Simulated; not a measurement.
# Ni2Sr3O5Br2, r2SCAN: a self-consistent calculation at fixed positions

Program: an electronic-structure code (development build), plane waves with its own PAW datasets. The cell is a known structure type with other elements put in, at an estimated volume. It was generated, and needn't be a real material.

## Input

Lengths are in Å, energies in eV and positions fractional. Keys for the starting density, mixing and convergence are left out.

```yaml
crystal:
  lattice:
    - [0.0, 3.97837589, 0.0]
    - [3.97837589, 0.0, 0.0]
    - [1.98918845, 1.98918845, -11.96503795]
  atoms:
    - { symbol: Ni, position: [0.42101, 0.42101, 0.15798] }
    - { symbol: Ni, position: [0.57899, 0.57899, 0.84202] }
    - { symbol: Sr, position: [0.0, 0.0, 0.0] }
    - { symbol: O, position: [0.5, 0.5, 0.0] }
    - { symbol: Br, position: [0.29498, 0.29498, 0.41004] }
    - { symbol: Br, position: [0.70502, 0.70502, 0.58996] }
    - { symbol: O, position: [0.0901, 0.5901, 0.8198] }
    - { symbol: O, position: [0.5901, 0.0901, 0.8198] }
    - { symbol: O, position: [0.9099, 0.4099, 0.1802] }
    - { symbol: O, position: [0.4099, 0.9099, 0.1802] }
    - { symbol: Sr, position: [0.15742, 0.15742, 0.68516] }
    - { symbol: Sr, position: [0.84258, 0.84258, 0.31484] }
kpoints:
  mp_grid: { grid: [5, 5, 2], shift: [0.0, 0.0, 0.5] }
magnetization:
  spin_polarized: false
scf:
  occupations: { method: fermi_dirac, width: 0.011 }
  lower_state_search: "off"
hamiltonian:
  pseudopotentials: { kind: paw }
  xc: r2scan
basis:
  ecutwfc: 500
```

## Result

- Free energy: -30795.5141 eV per cell, -2566.2928 eV per atom (its zero depends on the PAW datasets)
- Energy extrapolated to zero smearing: -30795.5122 eV per cell
- Valence electrons: 110
- k-points at the start of the run: 15
- Spin: not polarised

Electrons near each atom are the smooth valence density's integral over a sphere (radii in Å: Ni 1.38, Sr 1.40, O 0.95, Br 1.40). The spheres may overlap, only waves up to 11 Å⁻¹ are summed, and the values aren't ionic charges.

| Atom | Electrons |
|---|---|
| Ni 1 | 17.90 |
| Ni 2 | 17.90 |
| Sr 3 | 7.94 |
| O 4 | 5.65 |
| Br 5 | 6.24 |
| Br 6 | 6.24 |
| O 7 | 5.63 |
| O 8 | 5.63 |
| O 9 | 5.63 |
| O 10 | 5.63 |
| Sr 11 | 8.09 |
| Sr 12 | 8.09 |

Long-wave Fourier components of the smooth valence density, as its integral over the cell times exp(-iG·r), in electrons:

| h k l | d, Å | Re | Im |
|---|---|---|---|
| 0 0 1 | 11.965 | 26.0 | 0.00 |
| 0 0 2 | 5.982 | -20.3 | 0.00 |
| 0 0 3 | 3.988 | -25.7 | 0.00 |
| 0 1 0 | 3.925 | -20.9 | 0.00 |
| 0 1 1 | 3.925 | -20.9 | 0.00 |
| 1 0 0 | 3.925 | -20.9 | 0.00 |
| 1 0 1 | 3.925 | -20.9 | 0.00 |
| 0 1 -1 | 3.560 | -7.09 | 0.00 |
| 1 0 -1 | 3.560 | -7.09 | 0.00 |
| 0 1 2 | 3.560 | -7.09 | 0.00 |
| 1 0 2 | 3.560 | -7.09 | 0.00 |
| 0 1 3 | 3.059 | 17.7 | 0.00 |
| 0 1 -2 | 3.059 | 17.7 | 0.00 |
| 1 0 3 | 3.059 | 17.7 | 0.00 |

This state isn't known to be the ground state.
